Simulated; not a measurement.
# Pb3La, a composed functional: a self-consistent calculation at fixed positions

Program: an electronic-structure code (development build), plane waves with its own PAW datasets. The cell is a known structure type with other elements put in, at an estimated volume, with no exact symmetry. It was generated, and needn't be a real material.

## Input

Lengths are in Å, energies in eV and positions fractional. Keys for the starting density, mixing and convergence are left out.

```yaml
crystal:
  lattice:
    - [4.87736421, 0.00073747, -0.00298998]
    - [0.00073747, 4.87240229, 0.00184168]
    - [-0.00298998, 0.00184168, 4.87744738]
  atoms:
    - { symbol: Pb, position: [0.983426, 0.568377, 0.563558] }
    - { symbol: Pb, position: [0.55062, 0.961803, 0.483985] }
    - { symbol: Pb, position: [0.408522, 0.509751, 0.036805] }
    - { symbol: La, position: [0.951774, 0.054465, 0.972415] }
kpoints:
  mp_grid: { grid: [4, 4, 4], shift: [0.0, 0.0, 0.0] }
magnetization:
  spin_polarized: false
scf:
  occupations: { method: tetrahedron }
  lower_state_search: "off"
hamiltonian:
  pseudopotentials: { kind: paw }
  xc: { exchange: { pbe: 0.12, slater: 0.88 }, correlation: pbesol }
basis:
  ecutwfc: 420
```

## Result

- Free energy: -40762.0327 eV per cell, -10190.5082 eV per atom (its zero depends on the PAW datasets)
- Valence electrons: 53
- k-points at the start of the run: 36
- Spin: not polarised

Electrons near each atom are the smooth valence density's integral over a sphere (radii in Å: Pb 1.40, La 1.40). The spheres may overlap, only waves up to 11 Å⁻¹ are summed, and the values aren't ionic charges.

| Atom | Electrons |
|---|---|
| Pb 1 | 12.15 |
| Pb 2 | 12.12 |
| Pb 3 | 12.08 |
| La 4 | 8.27 |

Long-wave Fourier components of the smooth valence density, as its integral over the cell times exp(-iG·r), in electrons:

| h k l | d, Å | Re | Im |
|---|---|---|---|
| 0 0 1 | 4.877 | -3.08 | 1.89 |
| 1 0 0 | 4.877 | -1.69 | 0.79 |
| 0 1 0 | 4.872 | -3.31 | 5.25 |
| 1 0 -1 | 3.451 | -0.75 | -13.1 |
| 0 1 1 | 3.448 | -5.64 | -7.44 |
| 1 1 0 | 3.448 | -4.32 | 7.41 |
| 1 0 1 | 3.447 | -3.54 | 0.06 |
| 1 -1 0 | 3.446 | -3.83 | 8.19 |
| 0 1 -1 | 3.446 | -4.07 | -5.30 |
| 1 -1 -1 | 2.817 | 17.2 | 8.21 |
| 1 1 -1 | 2.816 | 22.3 | 3.25 |
| 1 1 1 | 2.815 | 22.2 | -2.04 |
| 1 -1 1 | 2.813 | 21.9 | 3.17 |
| 0 0 2 | 2.439 | 17.3 | -4.73 |

This state isn't known to be the ground state.
